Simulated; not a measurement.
# BaF10CrMn2, PBE +U: a self-consistent calculation at fixed positions

Program: an electronic-structure code (development build), plane waves with its own PAW datasets. The cell is a stack of two films. It was generated, and needn't be a real material.

## Input

Lengths are in Å, energies in eV and positions fractional. Keys for the starting density, mixing and convergence are left out.

```yaml
crystal:
  lattice:
    - [4.821058, 0.001406, 0.004139]
    - [-0.337371, -4.819364, -0.020295]
    - [0.007645, 0.037135, 9.005082]
  atoms:
    - { symbol: Ba, position: [0.850257, 0.954027, 0.443589] }
    - { symbol: F, position: [0.705035, 0.833501, 0.137598] }
    - { symbol: F, position: [0.623768, 0.363193, 0.317592] }
    - { symbol: F, position: [0.311443, 0.741834, 0.337803] }
    - { symbol: F, position: [0.151731, 0.247141, 0.260462] }
    - { symbol: F, position: [0.559241, 0.358865, 0.068823] }
    - { symbol: F, position: [0.236985, 0.675038, 0.050817] }
    - { symbol: Cr, position: [0.421183, 0.549543, 0.187434], spin: 3.0 }
    - { symbol: Mn, position: [0.233256, 0.27271, 0.657092], spin: 4.5 }
    - { symbol: Mn, position: [0.78152, 0.785427, 0.840861], spin: 4.5 }
    - { symbol: F, position: [0.588052, 0.587997, 0.664016] }
    - { symbol: F, position: [0.072477, 0.489252, 0.871206] }
    - { symbol: F, position: [0.988178, 0.958188, 0.696604] }
    - { symbol: F, position: [0.476994, 0.064254, 0.866205] }
kpoints:
  mp_grid: { grid: [4, 4, 2], shift: [0.0, 0.0, 0.5] }
magnetization:
  spin_polarized: true
scf:
  occupations: { method: fermi_dirac }
hamiltonian:
  pseudopotentials: { kind: paw }
  xc: pbe
  hubbard:
    projectors: all-electron-ortho-atomic
    sites:
      - { species: Cr, l: d, u: 2.88, j: 0.86 }
      - { species: Mn, l: d, u: 5.68, j: 0.44 }
basis:
  ecutwfc: 420
```

## Result

- Free energy: -25208.1026 eV per cell, -1800.5788 eV per atom (its zero depends on the PAW datasets)
- Energy extrapolated to zero smearing: -25208.0815 eV per cell
- Valence electrons: 124
- k-points at the start of the run: 16
- Spin: collinear
- Total spin moment of the cell: about 12.0 μB

Electrons near each atom are the smooth valence density's integral over a sphere (radii in Å: Ba 1.40, F 0.96, Cr 1.40, Mn 1.40). The spheres may overlap, only waves up to 11 Å⁻¹ are summed, and the values aren't ionic charges. The spin moments are the program's own, from other spheres that don't overlap.

| Atom | Electrons | Spin moment, μB |
|---|---|---|
| Ba 1 | 7.39 | 0.01 |
| F 2 | 6.69 | 0.02 |
| F 3 | 6.76 | 0.01 |
| F 4 | 6.79 | 0.01 |
| F 5 | 6.69 | 0.00 |
| F 6 | 6.84 | 0.03 |
| F 7 | 6.78 | 0.02 |
| Cr 8 | 16.68 | 1.30 |
| Mn 9 | 13.84 | 3.94 |
| Mn 10 | 14.34 | 3.84 |
| F 11 | 6.70 | 0.03 |
| F 12 | 6.66 | 0.03 |
| F 13 | 6.87 | 0.05 |
| F 14 | 6.65 | 0.04 |

Long-wave Fourier components of the smooth valence density, as its integral over the cell times exp(-iG·r), in electrons:

| h k l | d, Å | Re | Im |
|---|---|---|---|
| 0 0 1 | 9.005 | 11.0 | 1.67 |
| 0 1 0 | 4.819 | -11.8 | 8.52 |
| 1 0 0 | 4.809 | -12.8 | -5.00 |
| 0 0 2 | 4.502 | -27.7 | -4.49 |
| 0 1 -1 | 4.264 | -8.53 | -1.54 |
| 1 0 1 | 4.244 | -15.0 | 21.4 |
| 1 0 -1 | 4.240 | -2.48 | -13.5 |
| 0 1 1 | 4.234 | -8.61 | 25.3 |
| 1 -1 0 | 3.530 | 33.4 | 12.6 |
| 0 1 -2 | 3.304 | 12.5 | -8.57 |
| 1 -1 1 | 3.294 | -2.72 | 11.4 |
| 1 1 0 | 3.291 | -1.90 | 12.9 |
| 1 0 2 | 3.289 | -10.2 | 13.6 |
| 1 0 -2 | 3.285 | 14.6 | -5.12 |

This state isn't known to be the ground state.
